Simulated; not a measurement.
# TaSe2Sn, r2SCAN: a self-consistent calculation at fixed positions

Program: an electronic-structure code (development build), plane waves with its own PAW datasets. The cell is a known structure type with other elements put in, then strained and with its atoms displaced. It was generated, and needn't be a real material.

## Input

Lengths are in Å, energies in eV and positions fractional. Keys for the starting density, mixing and convergence are left out.

```yaml
crystal:
  lattice:
    - [0.005, 3.452188, 3.447199]
    - [3.4489, 0.003099, 3.4491]
    - [3.456298, 3.461487, -0.004299]
  atoms:
    - { symbol: Ta, position: [0.524112, 0.549072, 0.493969] }
    - { symbol: Se, position: [0.290127, 0.20092, 0.278114] }
    - { symbol: Se, position: [0.720222, 0.738247, 0.79739] }
    - { symbol: Sn, position: [0.051014, 0.961471, 0.029142] }
kpoints:
  mp_grid: { grid: [5, 5, 5], shift: [0.0, 0.5, 0.0] }
magnetization:
  spin_polarized: false
scf:
  occupations: { method: fermi_dirac, width: 0.0238 }
  lower_state_search: "off"
hamiltonian:
  pseudopotentials: { kind: paw }
  xc: r2scan
basis:
  ecutwfc: 500
```

## Result

- Free energy: -26938.1962 eV per cell, -6734.5490 eV per atom (its zero depends on the PAW datasets)
- Energy extrapolated to zero smearing: -26938.1936 eV per cell
- Valence electrons: 59
- k-points at the start of the run: 63
- Spin: not polarised

Electrons near each atom are the smooth valence density's integral over a sphere (radii in Å: Ta 1.40, Se 1.40, Sn 1.40). The spheres may overlap, only waves up to 11 Å⁻¹ are summed, and the values aren't ionic charges.

| Atom | Electrons |
|---|---|
| Ta 1 | 10.93 |
| Se 2 | 15.14 |
| Se 3 | 15.15 |
| Sn 4 | 12.21 |

Long-wave Fourier components of the smooth valence density, as the integral over the cell of the density times exp(-iG·r), in electrons:

| h k l | d, Å | Re | Im |
|---|---|---|---|
| 0 0 1 | 3.994 | 2.76 | -2.53 |
| 1 1 1 | 3.987 | 2.91 | 0.87 |
| 0 1 0 | 3.983 | 4.47 | 5.59 |
| 1 0 0 | 3.980 | -4.49 | -1.67 |
| 1 0 1 | 3.455 | -7.08 | 1.03 |
| 1 1 0 | 3.450 | -7.50 | -7.81 |
| 0 1 1 | 3.450 | -6.96 | -0.44 |
| 1 1 2 | 2.446 | 28.4 | -10.5 |
| 0 1 -1 | 2.444 | 27.6 | 8.77 |
| 1 0 -1 | 2.441 | 29.0 | 1.83 |
| 2 1 1 | 2.439 | 27.6 | -8.30 |
| 1 2 1 | 2.439 | 28.7 | -1.34 |
| 1 -1 0 | 2.437 | 27.6 | -6.65 |
| 1 0 2 | 2.086 | 2.02 | -4.04 |

This state isn't known to be the ground state.
